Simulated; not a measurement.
# Y2Se6Ag2Ba2, PBE: a self-consistent calculation at fixed positions

Program: an electronic-structure code (development build), plane waves with its own PAW datasets. The cell is strained, with displaced atoms. It was generated, and needn't be a real material.

## Input

Lengths are in Å, energies in eV and positions fractional. Keys for the starting density, mixing and convergence are left out.

```yaml
crystal:
  lattice:
    - [4.254222, 0.00628, -0.004534]
    - [2.116718, -7.006662, 0.113292]
    - [0.011376, 0.175207, -10.479687]
  atoms:
    - { symbol: "Y", position: [0.002467, 0.999797, 0.992782] }
    - { symbol: "Y", position: [0.008594, 0.004008, 0.497879] }
    - { symbol: Se, position: [0.641098, 0.734004, 0.957881] }
    - { symbol: Se, position: [0.392712, 0.277023, 0.461616] }
    - { symbol: Se, position: [0.357988, 0.278818, 0.046115] }
    - { symbol: Se, position: [0.641845, 0.736653, 0.543051] }
    - { symbol: Ag, position: [0.557185, 0.944875, 0.763492] }
    - { symbol: Ag, position: [0.486721, 0.070571, 0.257558] }
    - { symbol: Se, position: [0.043977, 0.845464, 0.263127] }
    - { symbol: Se, position: [0.910799, 0.152969, 0.747742] }
    - { symbol: Ba, position: [0.23314, 0.500481, 0.74915] }
    - { symbol: Ba, position: [0.747738, 0.493794, 0.260416] }
kpoints:
  mp_grid: { grid: [5, 3, 2], shift: [0.5, 0.5, 0.5] }
magnetization:
  spin_polarized: false
scf:
  occupations: { method: fermi_dirac }
  lower_state_search: "off"
hamiltonian:
  pseudopotentials: { kind: paw }
  xc: pbe
basis:
  ecutwfc: 420
```

## Result

- Free energy: -67610.1161 eV per cell, -5634.1763 eV per atom (its zero depends on the PAW datasets)
- Energy extrapolated to zero smearing: -67610.1160 eV per cell
- Valence electrons: 176
- k-points at the start of the run: 15
- Spin: not polarised

Electrons near each atom are the smooth valence density's integral over a sphere (radii in Å: Y 1.40, Se 1.40, Ag 1.40, Ba 1.40). The spheres may overlap, only waves up to 11 Å⁻¹ are summed, and the values aren't ionic charges.

| Atom | Electrons |
|---|---|
| Y 1 | 8.81 |
| Y 2 | 8.88 |
| Se 3 | 15.13 |
| Se 4 | 15.14 |
| Se 5 | 15.07 |
| Se 6 | 15.10 |
| Ag 7 | 18.23 |
| Ag 8 | 18.19 |
| Se 9 | 15.22 |
| Se 10 | 15.26 |
| Ba 11 | 7.34 |
| Ba 12 | 7.35 |

Long-wave Fourier components of the smooth valence density, as its integral over the cell times exp(-iG·r), in electrons:

| h k l | d, Å | Re | Im |
|---|---|---|---|
| 0 0 1 | 10.475 | -1.65 | 0.40 |
| 0 1 0 | 7.007 | 43.9 | -1.65 |
| 0 1 -1 | 5.915 | 4.63 | -1.18 |
| 0 1 1 | 5.737 | -4.64 | 2.03 |
| 0 0 2 | 5.238 | -8.86 | 6.67 |
| 0 1 -2 | 4.264 | -20.2 | -3.39 |
| 0 1 2 | 4.130 | -26.7 | 6.76 |
| 1 0 0 | 4.074 | -25.8 | 8.86 |
| 1 1 0 | 4.067 | -26.8 | 11.1 |
| 1 0 1 | 3.812 | -16.2 | -0.42 |
| 1 1 -1 | 3.801 | -21.4 | -1.37 |
| 1 0 -1 | 3.782 | 16.7 | -1.86 |
| 1 1 1 | 3.782 | 14.7 | -2.31 |
| 0 2 0 | 3.503 | -14.1 | 1.90 |

This state isn't known to be the ground state.
